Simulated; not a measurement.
# O2Se2La2Cu2, PBEsol +U: a self-consistent calculation at fixed positions

Program: an electronic-structure code (development build), plane waves with its own PAW datasets. The cell is a known structure type with other elements put in, at an estimated volume. It was generated, and needn't be a real material.

## Input

Lengths are in Å, energies in eV and positions fractional. Keys for the starting density, mixing and convergence are left out.

```yaml
crystal:
  lattice:
    - [4.053035, 0.0, 0.0]
    - [0.0, 4.053035, 0.0]
    - [0.0, 0.0, 8.638459]
  atoms:
    - { symbol: O, position: [0.25, 0.75, 0.0] }
    - { symbol: O, position: [0.75, 0.25, 0.0] }
    - { symbol: Se, position: [0.25, 0.25, 0.661] }
    - { symbol: Se, position: [0.75, 0.75, 0.339] }
    - { symbol: La, position: [0.25, 0.25, 0.1478] }
    - { symbol: La, position: [0.75, 0.75, 0.8522] }
    - { symbol: Cu, position: [0.25, 0.75, 0.5] }
    - { symbol: Cu, position: [0.75, 0.25, 0.5] }
kpoints:
  mp_grid: { grid: [5, 5, 2], shift: [0.5, 0.5, 0.0] }
magnetization:
  spin_polarized: false
scf:
  occupations: { method: methfessel_paxton, width: 0.0193 }
  lower_state_search: "off"
hamiltonian:
  pseudopotentials: { kind: paw }
  xc: pbesol
  hubbard: { projectors: atomic, sites: [{ species: Cu, l: d, u_eff: 6.25 }] }
basis:
  ecutwfc: 420
```

## Result

- Free energy: -37480.6939 eV per cell, -4685.0867 eV per atom (its zero depends on the PAW datasets)
- Energy extrapolated to zero smearing: -37480.6939 eV per cell
- Valence electrons: 104
- k-points at the start of the run: 12
- Spin: not polarised

Electrons near each atom are the smooth valence density's integral over a sphere (radii in Å: O 0.95, Se 1.40, La 1.40, Cu 1.40). The spheres may overlap, only waves up to 11 Å⁻¹ are summed, and the values aren't ionic charges.

| Atom | Electrons |
|---|---|
| O 1 | 5.68 |
| O 2 | 5.68 |
| Se 3 | 15.15 |
| Se 4 | 15.15 |
| La 5 | 8.32 |
| La 6 | 8.32 |
| Cu 7 | 18.63 |
| Cu 8 | 18.63 |

Eigenvalues of the Hubbard occupation matrices (for one spin):

- Cu 7 3d: 0.99 0.99 0.99 0.99 0.99
- Cu 8 3d: 0.99 0.99 0.99 0.99 0.99

Long-wave Fourier components of the smooth valence density, as its integral over the cell times exp(-iG·r), in electrons:

| h k l | d, Å | Re | Im |
|---|---|---|---|
| 0 0 1 | 8.639 | -29.6 | 0.00 |
| 0 0 2 | 4.319 | 28.7 | 0.00 |
| 0 1 1 | 3.669 | 12.1 | 0.00 |
| 0 1 -1 | 3.669 | -12.1 | 0.00 |
| 1 0 1 | 3.669 | 12.1 | 0.00 |
| 1 0 -1 | 3.669 | -12.1 | 0.00 |
| 0 1 2 | 2.956 | -26.9 | 0.00 |
| 0 1 -2 | 2.956 | 26.9 | 0.00 |
| 1 0 2 | 2.956 | -26.9 | 0.00 |
| 1 0 -2 | 2.956 | 26.9 | 0.00 |
| 0 0 3 | 2.880 | -5.83 | 0.00 |
| 1 1 0 | 2.866 | 8.84 | 0.00 |
| 1 -1 0 | 2.866 | -8.84 | 0.00 |
| 1 1 1 | 2.720 | -12.7 | 0.00 |

This state isn't known to be the ground state.
